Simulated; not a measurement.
# Cl8Au2Li2, PBE: a self-consistent calculation at fixed positions

Program: an electronic-structure code (development build), plane waves with its own PAW datasets. The cell is a known structure type with other elements put in, then strained and with its atoms displaced. It was generated, and needn't be a real material.

## Input

Lengths are in Å, energies in eV and positions fractional. Keys for the starting density, mixing and convergence are left out.

```yaml
crystal:
  lattice:
    - [9.922603, 0.051068, 5.339509]
    - [0.005221, 3.872205, 0.026764]
    - [-3.200394, 0.032878, 5.289531]
  atoms:
    - { symbol: Cl, position: [0.124371, 0.982348, 0.328922] }
    - { symbol: Cl, position: [0.381223, 0.524553, 0.15492] }
    - { symbol: Cl, position: [0.871335, 0.975175, 0.659373] }
    - { symbol: Cl, position: [0.626806, 0.54742, 0.807204] }
    - { symbol: Au, position: [0.999224, 0.908284, 0.992617] }
    - { symbol: Au, position: [0.524593, 0.497899, 0.532559] }
    - { symbol: Cl, position: [0.172344, 0.327779, 0.798185] }
    - { symbol: Cl, position: [0.359337, 0.819008, 0.695018] }
    - { symbol: Cl, position: [0.879851, 0.653643, 0.148296] }
    - { symbol: Cl, position: [0.651434, 0.110924, 0.360824] }
    - { symbol: Li, position: [0.011084, 0.553422, 0.503831] }
    - { symbol: Li, position: [0.500602, 0.988182, 0.995666] }
kpoints:
  mp_grid: { grid: [2, 5, 3], shift: [0.0, 0.5, 0.5] }
magnetization:
  spin_polarized: false
scf:
  occupations: { method: fermi_dirac }
  lower_state_search: "off"
hamiltonian:
  pseudopotentials: { kind: paw }
  xc: pbe
basis:
  ecutwfc: 420
```

## Result

- Free energy: -35349.6189 eV per cell, -2945.8016 eV per atom (its zero depends on the PAW datasets)
- Energy extrapolated to zero smearing: -35349.6132 eV per cell
- Valence electrons: 100
- k-points at the start of the run: 16
- Spin: not polarised

Electrons near each atom are the smooth valence density's integral over a sphere (radii in Å: Cl 1.28, Au 1.40, Li 1.40). The spheres may overlap, only waves up to 11 Å⁻¹ are summed, and the values aren't ionic charges.

| Atom | Electrons |
|---|---|
| Cl 1 | 6.14 |
| Cl 2 | 6.12 |
| Cl 3 | 6.15 |
| Cl 4 | 6.57 |
| Au 5 | 18.09 |
| Au 6 | 18.05 |
| Cl 7 | 6.07 |
| Cl 8 | 6.11 |
| Cl 9 | 6.69 |
| Cl 10 | 6.19 |
| Li 11 | 2.62 |
| Li 12 | 2.59 |

Long-wave Fourier components of the smooth valence density, as its integral over the cell times exp(-iG·r), in electrons:

| h k l | d, Å | Re | Im |
|---|---|---|---|
| 1 0 0 | 11.253 | -0.15 | 1.95 |
| 0 0 1 | 6.174 | -0.77 | 6.60 |
| 2 0 0 | 5.627 | 30.6 | -3.90 |
| 1 0 -1 | 5.532 | 24.7 | 0.67 |
| 1 0 1 | 5.301 | 26.3 | -8.39 |
| 2 0 -1 | 4.268 | 1.11 | 8.27 |
| 2 0 1 | 4.058 | 2.75 | 8.81 |
| 0 1 0 | 3.872 | -1.32 | 12.4 |
| 3 0 0 | 3.751 | 1.85 | 8.19 |
| 1 1 0 | 3.672 | 25.8 | 6.97 |
| 1 -1 0 | 3.651 | 27.9 | -7.68 |
| 0 1 1 | 3.297 | 14.1 | 4.64 |
| 3 0 -1 | 3.280 | 24.5 | -1.31 |
| 0 1 -1 | 3.264 | 14.8 | 11.1 |

This state isn't known to be the ground state.
